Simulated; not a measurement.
# Zn2Mo4S8, PBE: a self-consistent calculation at fixed positions

Program: an electronic-structure code (development build), plane waves with its own PAW datasets. The cell is a known structure type with other elements put in, then strained and with its atoms displaced. It was generated, and needn't be a real material.

## Input

Lengths are in Å, energies in eV and positions fractional. Keys for the starting density, mixing and convergence are left out.

```yaml
crystal:
  lattice:
    - [0.114447, 5.091465, 5.077713]
    - [5.128888, -0.006493, 5.198653]
    - [5.036984, 5.120501, 0.085411]
  atoms:
    - { symbol: Zn, position: [0.114153, 0.133295, 0.131554] }
    - { symbol: Zn, position: [0.87911, 0.872568, 0.854696] }
    - { symbol: Mo, position: [0.46816, 0.497939, 0.526241] }
    - { symbol: Mo, position: [0.019218, 0.494698, 0.476588] }
    - { symbol: Mo, position: [0.48538, 0.522436, 0.97073] }
    - { symbol: Mo, position: [0.505495, 0.998863, 0.504842] }
    - { symbol: S, position: [0.241047, 0.288692, 0.250445] }
    - { symbol: S, position: [0.291767, 0.734723, 0.719347] }
    - { symbol: S, position: [0.240841, 0.269399, 0.736687] }
    - { symbol: S, position: [0.749362, 0.269346, 0.758826] }
    - { symbol: S, position: [0.722374, 0.257217, 0.255471] }
    - { symbol: S, position: [0.712335, 0.719918, 0.771725] }
    - { symbol: S, position: [0.261837, 0.743123, 0.227771] }
    - { symbol: S, position: [0.71747, 0.729345, 0.284484] }
kpoints:
  mp_grid: { grid: [3, 3, 3], shift: [0.0, 0.5, 0.5] }
magnetization:
  spin_polarized: false
scf:
  occupations: { method: fermi_dirac }
  lower_state_search: "off"
hamiltonian:
  pseudopotentials: { kind: paw }
  xc: pbe
basis:
  ecutwfc: 420
```

## Result

- Free energy: -33683.4546 eV per cell, -2405.9610 eV per atom (its zero depends on the PAW datasets)
- Energy extrapolated to zero smearing: -33683.2824 eV per cell
- Valence electrons: 128
- k-points at the start of the run: 14
- Spin: not polarised

Electrons near each atom are the smooth valence density's integral over a sphere (radii in Å: Zn 1.40, Mo 1.40, S 1.32). The spheres may overlap, only waves up to 11 Å⁻¹ are summed, and the values aren't ionic charges.

| Atom | Electrons |
|---|---|
| Zn 1 | 11.52 |
| Zn 2 | 11.26 |
| Mo 3 | 12.82 |
| Mo 4 | 12.77 |
| Mo 5 | 13.07 |
| Mo 6 | 12.60 |
| S 7 | 5.67 |
| S 8 | 5.81 |
| S 9 | 5.59 |
| S 10 | 5.49 |
| S 11 | 5.48 |
| S 12 | 5.67 |
| S 13 | 5.49 |
| S 14 | 5.46 |

Long-wave Fourier components of the smooth valence density, as its integral over the cell times exp(-iG·r), in electrons:

| h k l | d, Å | Re | Im |
|---|---|---|---|
| 0 1 0 | 5.946 | -13.6 | 0.98 |
| 1 1 1 | 5.936 | 10.7 | 0.34 |
| 0 0 1 | 5.803 | -10.5 | 3.26 |
| 1 0 0 | 5.759 | -11.4 | -4.14 |
| 1 0 1 | 5.109 | -0.36 | -3.59 |
| 1 1 0 | 5.092 | 0.68 | 0.01 |
| 0 1 1 | 5.023 | -2.51 | -0.59 |
| 1 2 1 | 3.651 | -19.0 | -2.64 |
| 0 1 -1 | 3.620 | 18.5 | 2.05 |
| 2 1 1 | 3.594 | -18.7 | -0.27 |
| 1 1 2 | 3.590 | -18.0 | -2.03 |
| 1 -1 0 | 3.573 | 18.0 | 8.74 |
| 1 0 -1 | 3.505 | 18.0 | 6.35 |
| 1 2 0 | 3.108 | -23.7 | 0.27 |

This state isn't known to be the ground state.
